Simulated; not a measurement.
# Se4Na4K4, a composed functional: a self-consistent calculation at fixed positions

Program: an electronic-structure code (development build), plane waves with its own PAW datasets. The cell is a slab in vacuum. It was generated, and needn't be a real material.

## Input

Lengths are in Å, energies in eV and positions fractional. Keys for the starting density, mixing and convergence are left out.

```yaml
crystal:
  lattice:
    - [8.098227, 0.0, 0.0]
    - [-0.001899, 8.719557, 0.0]
    - [0.0, 0.0, 19.7951813]
  atoms:
    - { symbol: Se, position: [0.761961, 0.424232, 0.56928022] }
    - { symbol: Se, position: [0.703572, 0.878073, 0.43978662] }
    - { symbol: Se, position: [0.320089, 0.118179, 0.57060257] }
    - { symbol: Se, position: [0.194104, 0.630406, 0.4435989] }
    - { symbol: Na, position: [0.648877, 0.049463, 0.56153319] }
    - { symbol: Na, position: [0.874592, 0.560574, 0.42939743] }
    - { symbol: Na, position: [0.134069, 0.444884, 0.56848596] }
    - { symbol: Na, position: [0.375222, 0.905887, 0.45550688] }
    - { symbol: K, position: [0.471849, 0.651223, 0.56513543] }
    - { symbol: K, position: [0.983649, 0.178321, 0.43117049] }
    - { symbol: K, position: [0.023726, 0.832907, 0.56119558] }
    - { symbol: K, position: [0.510045, 0.278189, 0.44935858] }
kpoints:
  mp_grid: { grid: [3, 2, 1], shift: [0.0, 0.0, 0.0] }
magnetization:
  spin_polarized: false
scf:
  occupations: { method: fermi_dirac }
  lower_state_search: "off"
hamiltonian:
  pseudopotentials: { kind: paw }
  xc: { exchange: r2scan, correlation: pbesol }
efield:
  axis: 3
  dipole_correction: true
  amplitude: 0.082
basis:
  ecutwfc: 500
```

## Result

- Free energy: -34092.0521 eV per cell, -2841.0043 eV per atom (its zero depends on the PAW datasets)
- Energy extrapolated to zero smearing: -34092.0521 eV per cell
- Valence electrons: 136
- k-points at the start of the run: 4
- Spin: not polarised

Electrons near each atom are the smooth valence density's integral over a sphere (radii in Å: Se 1.40, Na 1.40, K 1.40). The spheres may overlap, only waves up to 11 Å⁻¹ are summed, and the values aren't ionic charges.

| Atom | Electrons |
|---|---|
| Se 1 | 14.96 |
| Se 2 | 15.01 |
| Se 3 | 14.99 |
| Se 4 | 15.03 |
| Na 5 | 8.25 |
| Na 6 | 8.25 |
| Na 7 | 8.19 |
| Na 8 | 8.33 |
| K 9 | 7.85 |
| K 10 | 7.80 |
| K 11 | 7.82 |
| K 12 | 7.84 |

Long-wave Fourier components of the smooth valence density, as the integral over the cell of the density times exp(-iG·r), in electrons:

| h k l | d, Å | Re | Im |
|---|---|---|---|
| 0 0 1 | 19.795 | -124 | 3.29 |
| 0 0 2 | 9.898 | 91.5 | -5.01 |
| 0 1 0 | 8.720 | -1.07 | 5.32 |
| 1 0 0 | 8.098 | -4.08 | 1.00 |
| 0 1 1 | 7.980 | 10.6 | -7.08 |
| 0 1 -1 | 7.980 | -9.39 | -3.85 |
| 1 0 1 | 7.495 | 6.53 | -4.49 |
| 1 0 -1 | 7.495 | 1.90 | 3.31 |
| 0 0 3 | 6.598 | -46.7 | 4.23 |
| 0 1 2 | 6.543 | -17.1 | 8.59 |
| 0 1 -2 | 6.543 | 18.5 | 2.90 |
| 1 0 2 | 6.268 | -8.31 | 6.02 |
| 1 0 -2 | 6.268 | -0.79 | -7.01 |
| 1 -1 0 | 5.934 | -21.5 | -5.26 |

This state isn't known to be the ground state.
